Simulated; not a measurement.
# O2AgCo, a composed functional: a self-consistent calculation at fixed positions

Program: an electronic-structure code (development build), plane waves with its own PAW datasets. The cell is a known structure type with other elements put in, at an estimated volume. It was generated, and needn't be a real material.

## Input

Lengths are in Å, energies in eV and positions fractional. Keys for the starting density, mixing and convergence are left out.

```yaml
crystal:
  lattice:
    - [1.450554, 2.512433, 0.0]
    - [-1.450554, 2.512433, 0.0]
    - [0.0, -1.674952, 5.990632]
  atoms:
    - { symbol: O, position: [0.125, 0.125, 0.375] }
    - { symbol: O, position: [0.875, 0.875, 0.625] }
    - { symbol: Ag, position: [0.0, 0.0, 0.0] }
    - { symbol: Co, position: [0.5, 0.5, 0.5], spin: 3.0 }
kpoints:
  mp_grid: { grid: [4, 4, 2], shift: [0, 0, 0] }
magnetization:
  spin_polarized: true
scf:
  occupations: { method: fermi_dirac }
hamiltonian:
  pseudopotentials: { kind: paw }
  xc: { preset: r2scan0, exx: 0.201 }
basis:
  ecutwfc: 500
```

## Result

The hybrid ran on the mesh above. Its free energy and density were then corrected to a 7×7×3 mesh, by adding the change that an r2SCAN run showed between the two meshes.

- Free energy: -13867.3734 eV per cell, -3466.8434 eV per atom (its zero depends on the PAW datasets)
- Valence electrons: 48
- k-points at the start of the run: 14
- Spin: collinear, with every site's spin moment under 0.01 μB

Electrons near each atom are the smooth valence density's integral over a sphere (radii in Å: O 0.95, Ag 1.40, Co 1.39). The spheres may overlap, only waves up to 11 Å⁻¹ are summed, and the values aren't ionic charges.

| Atom | Electrons |
|---|---|
| O 1 | 5.84 |
| O 2 | 5.84 |
| Ag 3 | 18.03 |
| Co 4 | 18.75 |

Long-wave Fourier components of the smooth valence density, as its integral over the cell times exp(-iG·r), in electrons:

| h k l | d, Å | Re | Im |
|---|---|---|---|
| 0 0 1 | 5.991 | -6.50 | 0.00 |
| 0 0 2 | 2.995 | 25.0 | 0.00 |
| 1 1 -1 | 2.488 | 5.07 | 0.00 |
| 0 1 0 | 2.488 | 5.07 | 0.00 |
| 1 0 0 | 2.488 | 5.07 | 0.00 |
| 1 1 0 | 2.420 | 21.6 | 0.00 |
| 0 1 -1 | 2.420 | 21.6 | 0.00 |
| 1 0 -1 | 2.420 | 21.6 | 0.00 |
| 0 1 1 | 2.193 | 12.9 | 0.00 |
| 1 0 1 | 2.193 | 12.9 | 0.00 |
| 1 1 -2 | 2.193 | 12.9 | 0.00 |
| 1 1 1 | 2.059 | -5.49 | 0.00 |
| 0 1 -2 | 2.059 | -5.49 | 0.00 |
| 1 0 -2 | 2.059 | -5.49 | 0.00 |

This state isn't known to be the ground state. A hybrid can settle in a wrong state on a partly filled d or f shell, so these values are doubtful.
